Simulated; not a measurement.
# Pd2Sb2, PBE0: a self-consistent calculation at fixed positions

Program: an electronic-structure code (development build), plane waves with its own PAW datasets. The cell is a known structure type with other elements put in, then strained and with its atoms displaced. It was generated, and needn't be a real material.

## Input

Lengths are in Å, energies in eV and positions fractional. Keys for the starting density, mixing and convergence are left out.

```yaml
crystal:
  lattice:
    - [4.050772, 0.076962, 0.048776]
    - [-1.958734, 3.527018, -0.066096]
    - [0.063663, -0.062858, 5.265913]
  atoms:
    - { symbol: Pd, position: [0.980536, 0.980518, 0.01407] }
    - { symbol: Pd, position: [0.996309, 0.037721, 0.516994] }
    - { symbol: Sb, position: [0.306664, 0.679365, 0.270282] }
    - { symbol: Sb, position: [0.700158, 0.367926, 0.74328] }
kpoints:
  mp_grid: { grid: [3, 3, 2], shift: [0, 0, 0] }
magnetization:
  spin_polarized: false
scf:
  occupations: { method: cold, width: 0.0819 }
hamiltonian:
  pseudopotentials: { kind: paw }
  xc: pbe0
basis:
  ecutwfc: 420
```

## Result

The hybrid ran on the mesh above. Its free energy and density were then corrected to a 5×5×4 mesh, by adding the change that a PBE run showed between the two meshes.

- Free energy: -26926.8015 eV per cell, -6731.7004 eV per atom (its zero depends on the PAW datasets)
- Valence electrons: 66
- k-points at the start of the run: 10
- Spin: not polarised

Electrons near each atom are the smooth valence density's integral over a sphere (radii in Å: Pd 1.40, Sb 1.40). The spheres may overlap, only waves up to 11 Å⁻¹ are summed, and the values aren't ionic charges.

| Atom | Electrons |
|---|---|
| Pd 1 | 17.62 |
| Pd 2 | 17.77 |
| Sb 3 | 13.19 |
| Sb 4 | 13.24 |

Long-wave Fourier components of the smooth valence density, as its integral over the cell times exp(-iG·r), in electrons:

| h k l | d, Å | Re | Im |
|---|---|---|---|
| 0 0 1 | 5.264 | -2.03 | 0.37 |
| 1 0 0 | 3.579 | 19.6 | 2.06 |
| 0 1 0 | 3.563 | 14.7 | 0.19 |
| 1 -1 0 | 3.463 | 13.7 | 1.82 |
| 0 1 -1 | 2.984 | -13.8 | 5.43 |
| 1 0 1 | 2.973 | -15.9 | 2.39 |
| 1 0 -1 | 2.946 | 16.7 | 1.27 |
| 1 -1 1 | 2.938 | 14.8 | -1.56 |
| 0 1 1 | 2.918 | 15.5 | 1.42 |
| 1 -1 -1 | 2.850 | -11.7 | -5.20 |
| 0 0 2 | 2.632 | 4.97 | -2.73 |
| 0 1 -2 | 2.142 | 24.7 | 1.70 |
| 1 0 2 | 2.130 | 22.1 | -2.62 |
| 1 -1 2 | 2.130 | 21.8 | -0.79 |

This state isn't known to be the ground state.
